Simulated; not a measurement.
# Ti2N2Br2, a composed functional: a self-consistent calculation at fixed positions

Program: an electronic-structure code (development build), plane waves with its own PAW datasets. The cell matches entry 1537489 of the Crystallography Open Database, at 0.995 times its volume per atom.

## Input

Lengths are in Å, energies in eV and positions fractional. Keys for the starting density, mixing and convergence are left out.

```yaml
crystal:
  lattice:
    - [3.920028, 0.0, 0.0]
    - [0.0, 3.343054, 0.0]
    - [0.0, 0.0, 8.317208]
  atoms:
    - { symbol: Ti, position: [0.0, 0.5, 0.08], spin: 1.0 }
    - { symbol: Ti, position: [0.5, 0.0, 0.92], spin: 1.0 }
    - { symbol: "N", position: [0.0, 0.0, 0.95] }
    - { symbol: "N", position: [0.5, 0.5, 0.05] }
    - { symbol: Br, position: [0.0, 0.0, 0.33] }
    - { symbol: Br, position: [0.5, 0.5, 0.67] }
kpoints:
  mp_grid: { grid: [3, 3, 1], shift: [0, 0, 0] }
magnetization:
  spin_polarized: true
scf:
  occupations: { method: fermi_dirac }
hamiltonian:
  pseudopotentials: { kind: paw }
  xc:
    exchange: pbe
    correlation: pbe
    exx: { coeff: 0.307, omega: 0.1 }
basis:
  ecutwfc: 420
```

## Result

The hybrid ran on the mesh above. Its free energy and density were then corrected to a 5×5×2 mesh, by adding the change that a PBE run showed between the two meshes.

- Free energy: -11345.5034 eV per cell, -1890.9172 eV per atom (its zero depends on the PAW datasets)
- Valence electrons: 48
- k-points at the start of the run: 4
- Spin: collinear, with every site's spin moment under 0.01 μB

Electrons near each atom are the smooth valence density's integral over a sphere (radii in Å: Ti 1.40, N 1.02, Br 1.40). The spheres may overlap, only waves up to 11 Å⁻¹ are summed, and the values aren't ionic charges.

| Atom | Electrons |
|---|---|
| Ti 1 | 11.58 |
| Ti 2 | 11.58 |
| N 3 | 5.10 |
| N 4 | 5.10 |
| Br 5 | 6.11 |
| Br 6 | 6.11 |

Long-wave Fourier components of the smooth valence density, as its integral over the cell times exp(-iG·r), in electrons:

| h k l | d, Å | Re | Im |
|---|---|---|---|
| 0 0 1 | 8.317 | 22.2 | 0.00 |
| 0 0 2 | 4.159 | 11.3 | 0.00 |
| 1 0 1 | 3.546 | 0.00 | -11.8 |
| 1 0 -1 | 3.546 | 0.00 | 11.8 |
| 0 1 1 | 3.102 | 0.00 | 3.82 |
| 0 1 -1 | 3.102 | 0.00 | -3.82 |
| 1 0 2 | 2.853 | 0.00 | -3.38 |
| 1 0 -2 | 2.853 | 0.00 | 3.38 |
| 0 0 3 | 2.772 | 9.74 | 0.00 |
| 0 1 2 | 2.606 | 0.00 | 17.7 |
| 0 1 -2 | 2.606 | 0.00 | -17.7 |
| 1 1 0 | 2.544 | -2.41 | 0.00 |
| 1 -1 0 | 2.544 | -2.41 | 0.00 |
| 1 1 1 | 2.433 | -6.55 | 0.00 |

This state isn't known to be the ground state.
